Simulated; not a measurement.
# SnLi2Au, PBE0: a self-consistent calculation at fixed positions

Program: an electronic-structure code (development build), plane waves with its own PAW datasets. The cell matches entry 1510220 of the Crystallography Open Database, at 1.037 times its volume per atom.

## Input

Lengths are in Å, energies in eV and positions fractional. Keys for the starting density, mixing and convergence are left out.

```yaml
crystal:
  lattice:
    - [0.0, 3.258594, 3.258594]
    - [3.258594, 0.0, 3.258594]
    - [3.258594, 3.258594, 0.0]
  atoms:
    - { symbol: Sn, position: [0.0, 0.0, 0.0] }
    - { symbol: Li, position: [0.5, 0.5, 0.5] }
    - { symbol: Li, position: [0.25, 0.25, 0.25] }
    - { symbol: Au, position: [0.75, 0.75, 0.75] }
kpoints:
  mp_grid: { grid: [3, 3, 3], shift: [0, 0, 0] }
magnetization:
  spin_polarized: false
scf:
  occupations: { method: fermi_dirac }
hamiltonian:
  pseudopotentials: { kind: paw }
  xc: pbe0
basis:
  ecutwfc: 420
```

## Result

The hybrid ran on the mesh above. Its free energy and density were then corrected to a 5×5×5 mesh, by adding the change that a PBE run showed between the two meshes.

- Free energy: -19588.7378 eV per cell, -4897.1845 eV per atom (its zero depends on the PAW datasets)
- Valence electrons: 39
- k-points at the start of the run: 4
- Spin: not polarised

Electrons near each atom are the smooth valence density's integral over a sphere (radii in Å: Sn 1.40, Li 1.40, Au 1.40). The spheres may overlap, only waves up to 11 Å⁻¹ are summed, and the values aren't ionic charges.

| Atom | Electrons |
|---|---|
| Sn 1 | 12.30 |
| Li 2 | 2.71 |
| Li 3 | 2.71 |
| Au 4 | 17.91 |

Long-wave Fourier components of the smooth valence density, as its integral over the cell times exp(-iG·r), in electrons:

| h k l | d, Å | Re | Im |
|---|---|---|---|
| 0 0 1 | 3.763 | 7.56 | 11.8 |
| 0 1 0 | 3.763 | 7.56 | 11.8 |
| 1 0 0 | 3.763 | 7.56 | 11.8 |
| 1 1 1 | 3.763 | 7.56 | -11.8 |
| 0 1 1 | 3.259 | -3.82 | 0.00 |
| 1 0 1 | 3.259 | -3.82 | 0.00 |
| 1 1 0 | 3.259 | -3.82 | 0.00 |
| 0 1 -1 | 2.304 | 18.1 | 0.00 |
| 1 0 -1 | 2.304 | 18.1 | 0.00 |
| 1 1 2 | 2.304 | 18.1 | 0.00 |
| 1 2 1 | 2.304 | 18.1 | 0.00 |
| 1 -1 0 | 2.304 | 18.1 | 0.00 |
| 2 1 1 | 2.304 | 18.1 | 0.00 |
| 1 1 -1 | 1.965 | 3.61 | 5.31 |

This state isn't known to be the ground state.
